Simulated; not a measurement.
# Bi2HgBa2, PBE: a self-consistent calculation at fixed positions

Program: an electronic-structure code (development build), plane waves with its own PAW datasets. The cell is a crystal's, with a point defect. It was generated, and needn't be a real material.

## Input

Lengths are in Å, energies in eV and positions fractional. Keys for the starting density, mixing and convergence are left out.

```yaml
crystal:
  lattice:
    - [-2.339193, 3.856853, 4.829073]
    - [4.658941, -0.002655, -0.007262]
    - [2.334792, 3.857395, -4.831631]
  atoms:
    - { symbol: Bi, position: [0.982232, 0.031818, 0.960147] }
    - { symbol: Bi, position: [0.664772, 0.520599, 0.656299] }
    - { symbol: Hg, position: [0.240424, 0.379405, 0.323178] }
    - { symbol: Ba, position: [0.698512, 0.252286, 0.253227] }
    - { symbol: Ba, position: [0.27516, 0.788202, 0.770645] }
kpoints:
  mp_grid: { grid: [3, 4, 3], shift: [0.0, 0.0, 0.0] }
magnetization:
  spin_polarized: false
scf:
  occupations: { method: fermi_dirac }
  lower_state_search: "off"
hamiltonian:
  pseudopotentials: { kind: paw }
  xc: pbe
basis:
  ecutwfc: 420
```

## Result

- Free energy: -50508.2811 eV per cell, -10101.6562 eV per atom (its zero depends on the PAW datasets)
- Energy extrapolated to zero smearing: -50508.2250 eV per cell
- Valence electrons: 70
- k-points at the start of the run: 19
- Spin: not polarised

Electrons near each atom are the smooth valence density's integral over a sphere (radii in Å: Bi 1.40, Hg 1.40, Ba 1.40). The spheres may overlap, only waves up to 11 Å⁻¹ are summed, and the values aren't ionic charges.

| Atom | Electrons |
|---|---|
| Bi 1 | 12.89 |
| Bi 2 | 12.96 |
| Hg 3 | 18.62 |
| Ba 4 | 7.40 |
| Ba 5 | 7.43 |

Long-wave Fourier components of the smooth valence density, as its integral over the cell times exp(-iG·r), in electrons:

| h k l | d, Å | Re | Im |
|---|---|---|---|
| 0 0 1 | 6.028 | -1.85 | -2.21 |
| 1 0 0 | 6.024 | 3.70 | -5.63 |
| 1 0 -1 | 4.827 | 25.0 | 4.11 |
| 1 -1 -1 | 4.201 | -14.3 | 3.69 |
| 0 1 0 | 4.191 | -10.2 | -11.6 |
| 1 -1 0 | 3.990 | 15.8 | 4.48 |
| 0 1 1 | 3.986 | 0.32 | 7.81 |
| 1 0 1 | 3.857 | 0.99 | 0.26 |
| 2 -1 -1 | 3.079 | 21.1 | 9.74 |
| 1 -1 -2 | 3.078 | 21.4 | -4.45 |
| 0 1 -1 | 3.072 | 31.6 | -2.21 |
| 1 1 0 | 3.069 | 8.57 | 0.31 |
| 0 0 2 | 3.014 | -10.5 | 7.51 |
| 2 0 0 | 3.012 | -14.6 | -7.78 |

This state isn't known to be the ground state.
